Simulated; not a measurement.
# Hg4Cd3Br4S4, PBE: a self-consistent calculation at fixed positions

Program: an electronic-structure code (development build), plane waves with its own PAW datasets. The cell is a crystal's, with a point defect. It was generated, and needn't be a real material.

## Input

Lengths are in Å, energies in eV and positions fractional. Keys for the starting density, mixing and convergence are left out.

```yaml
crystal:
  lattice:
    - [9.220502, 0.050855, 0.06306]
    - [4.558384, -9.244484, -0.018407]
    - [-0.032288, -0.02507, -4.677272]
  atoms:
    - { symbol: Hg, position: [0.712375, 0.000752, 0.487314] }
    - { symbol: Hg, position: [0.267362, 0.006781, 0.535195] }
    - { symbol: Hg, position: [0.863057, 0.284506, 0.483121] }
    - { symbol: Hg, position: [0.142645, 0.697706, 0.501754] }
    - { symbol: Cd, position: [0.556889, 0.302375, 0.021581] }
    - { symbol: Cd, position: [0.861853, 0.723362, 0.975305] }
    - { symbol: Cd, position: [0.13775, 0.301743, 0.075986] }
    - { symbol: Br, position: [0.737638, 0.51329, 0.038485] }
    - { symbol: Br, position: [0.2625, 0.494619, 0.987457] }
    - { symbol: Br, position: [0.523999, 0.000431, 0.973151] }
    - { symbol: Br, position: [0.012626, 0.022954, 0.977875] }
    - { symbol: S, position: [0.619293, 0.253887, 0.542222] }
    - { symbol: S, position: [0.385399, 0.732516, 0.493026] }
    - { symbol: S, position: [0.86237, 0.756279, 0.496846] }
    - { symbol: S, position: [0.130734, 0.261409, 0.519427] }
kpoints:
  mp_grid: { grid: [2, 2, 4], shift: [0.5, 0.5, 0.5] }
magnetization:
  spin_polarized: false
scf:
  occupations: { method: fermi_dirac }
  lower_state_search: "off"
hamiltonian:
  pseudopotentials: { kind: paw }
  xc: pbe
basis:
  ecutwfc: 420
```

## Result

- Free energy: -94759.1867 eV per cell, -6317.2791 eV per atom (its zero depends on the PAW datasets)
- Energy extrapolated to zero smearing: -94759.1006 eV per cell
- Valence electrons: 192
- k-points at the start of the run: 8
- Spin: not polarised

Electrons near each atom are the smooth valence density's integral over a sphere (radii in Å: Hg 1.40, Cd 1.40, Br 1.40, S 1.32). The spheres may overlap, only waves up to 11 Å⁻¹ are summed, and the values aren't ionic charges.

| Atom | Electrons |
|---|---|
| Hg 1 | 18.72 |
| Hg 2 | 18.56 |
| Hg 3 | 18.60 |
| Hg 4 | 18.63 |
| Cd 5 | 18.84 |
| Cd 6 | 18.87 |
| Cd 7 | 18.95 |
| Br 8 | 6.02 |
| Br 9 | 6.13 |
| Br 10 | 6.05 |
| Br 11 | 6.02 |
| S 12 | 5.54 |
| S 13 | 5.17 |
| S 14 | 5.67 |
| S 15 | 5.71 |

Long-wave Fourier components of the smooth valence density, as its integral over the cell times exp(-iG·r), in electrons:

| h k l | d, Å | Re | Im |
|---|---|---|---|
| 0 1 0 | 9.269 | 11.3 | -19.1 |
| 1 0 0 | 8.291 | 22.3 | 6.42 |
| 1 1 0 | 8.219 | -7.60 | 17.4 |
| 1 -1 0 | 5.159 | -13.7 | -11.6 |
| 1 2 0 | 5.107 | -36.0 | -16.4 |
| 0 0 1 | 4.677 | -13.9 | -4.51 |
| 0 2 0 | 4.635 | -34.9 | 8.37 |
| 2 1 0 | 4.610 | -40.4 | -11.6 |
| 0 1 1 | 4.193 | -44.6 | -5.23 |
| 0 1 -1 | 4.158 | -22.4 | -19.4 |
| 2 0 0 | 4.146 | -27.6 | -15.8 |
| 2 2 0 | 4.109 | -22.2 | 6.45 |
| 1 0 -1 | 4.104 | -9.87 | 9.81 |
| 1 1 -1 | 4.078 | -26.3 | 11.1 |

This state isn't known to be the ground state.
